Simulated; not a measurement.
# Zn10Eu2, PBE: a self-consistent calculation at fixed positions

Program: an electronic-structure code (development build), plane waves with its own PAW datasets. The cell is strained, with displaced atoms. It was generated, and needn't be a real material.

## Input

Lengths are in Å, energies in eV and positions fractional. Keys for the starting density, mixing and convergence are left out.

```yaml
crystal:
  lattice:
    - [2.536792, 4.917732, 0.246993]
    - [-2.563411, 4.9331, 0.047897]
    - [0.316094, 0.270304, 8.558649]
  atoms:
    - { symbol: Zn, position: [0.328253, 0.331371, 0.997464] }
    - { symbol: Zn, position: [0.367525, 0.335135, 0.497912] }
    - { symbol: Zn, position: [0.632009, 0.676082, 0.003805] }
    - { symbol: Zn, position: [0.678766, 0.648874, 0.506954] }
    - { symbol: Eu, position: [0.972264, 0.026438, 0.003584] }
    - { symbol: Eu, position: [0.004923, 0.012993, 0.480797] }
    - { symbol: Zn, position: [0.504399, 0.489051, 0.257068] }
    - { symbol: Zn, position: [0.506165, 0.486285, 0.745697] }
    - { symbol: Zn, position: [0.502392, 0.985402, 0.240267] }
    - { symbol: Zn, position: [0.48407, 0.024663, 0.753154] }
    - { symbol: Zn, position: [0.008019, 0.507814, 0.250654] }
    - { symbol: Zn, position: [0.99675, 0.5001, 0.742474] }
kpoints:
  mp_grid: { grid: [4, 4, 2], shift: [0.0, 0.5, 0.5] }
magnetization:
  spin_polarized: false
scf:
  occupations: { method: fermi_dirac }
  lower_state_search: "off"
hamiltonian:
  pseudopotentials: { kind: paw }
  xc: pbe
basis:
  ecutwfc: 420
```

## Result

- Free energy: -50712.5071 eV per cell, -4226.0423 eV per atom (its zero depends on the PAW datasets)
- Energy extrapolated to zero smearing: -50711.6545 eV per cell
- Valence electrons: 154
- k-points at the start of the run: 16
- Spin: not polarised

Electrons near each atom are the smooth valence density's integral over a sphere (radii in Å: Zn 1.40, Eu 1.40). The spheres may overlap, only waves up to 11 Å⁻¹ are summed, and the values aren't ionic charges.

| Atom | Electrons |
|---|---|
| Zn 1 | 11.41 |
| Zn 2 | 11.43 |
| Zn 3 | 11.37 |
| Zn 4 | 11.40 |
| Eu 5 | 14.73 |
| Eu 6 | 14.76 |
| Zn 7 | 11.35 |
| Zn 8 | 11.33 |
| Zn 9 | 11.40 |
| Zn 10 | 11.40 |
| Zn 11 | 11.40 |
| Zn 12 | 11.38 |

Long-wave Fourier components of the smooth valence density, as its integral over the cell times exp(-iG·r), in electrons:

| h k l | d, Å | Re | Im |
|---|---|---|---|
| 0 0 1 | 8.528 | -0.36 | -1.96 |
| 1 1 0 | 4.918 | -11.2 | -0.07 |
| 0 1 0 | 4.537 | -15.5 | -5.23 |
| 1 0 0 | 4.503 | -17.5 | 1.54 |
| 1 1 1 | 4.379 | -2.37 | -2.22 |
| 0 0 2 | 4.264 | 4.64 | 0.31 |
| 1 1 -1 | 4.151 | -1.95 | 1.75 |
| 1 0 1 | 4.149 | -0.95 | -2.27 |
| 0 1 -1 | 4.073 | 0.78 | 1.74 |
| 0 1 1 | 3.942 | 6.24 | -2.05 |
| 1 0 -1 | 3.833 | -1.22 | 1.06 |
| 1 1 2 | 3.325 | 22.1 | 1.62 |
| 1 0 2 | 3.256 | 19.4 | 4.04 |
| 0 1 -2 | 3.170 | 17.6 | -3.41 |

This state isn't known to be the ground state.
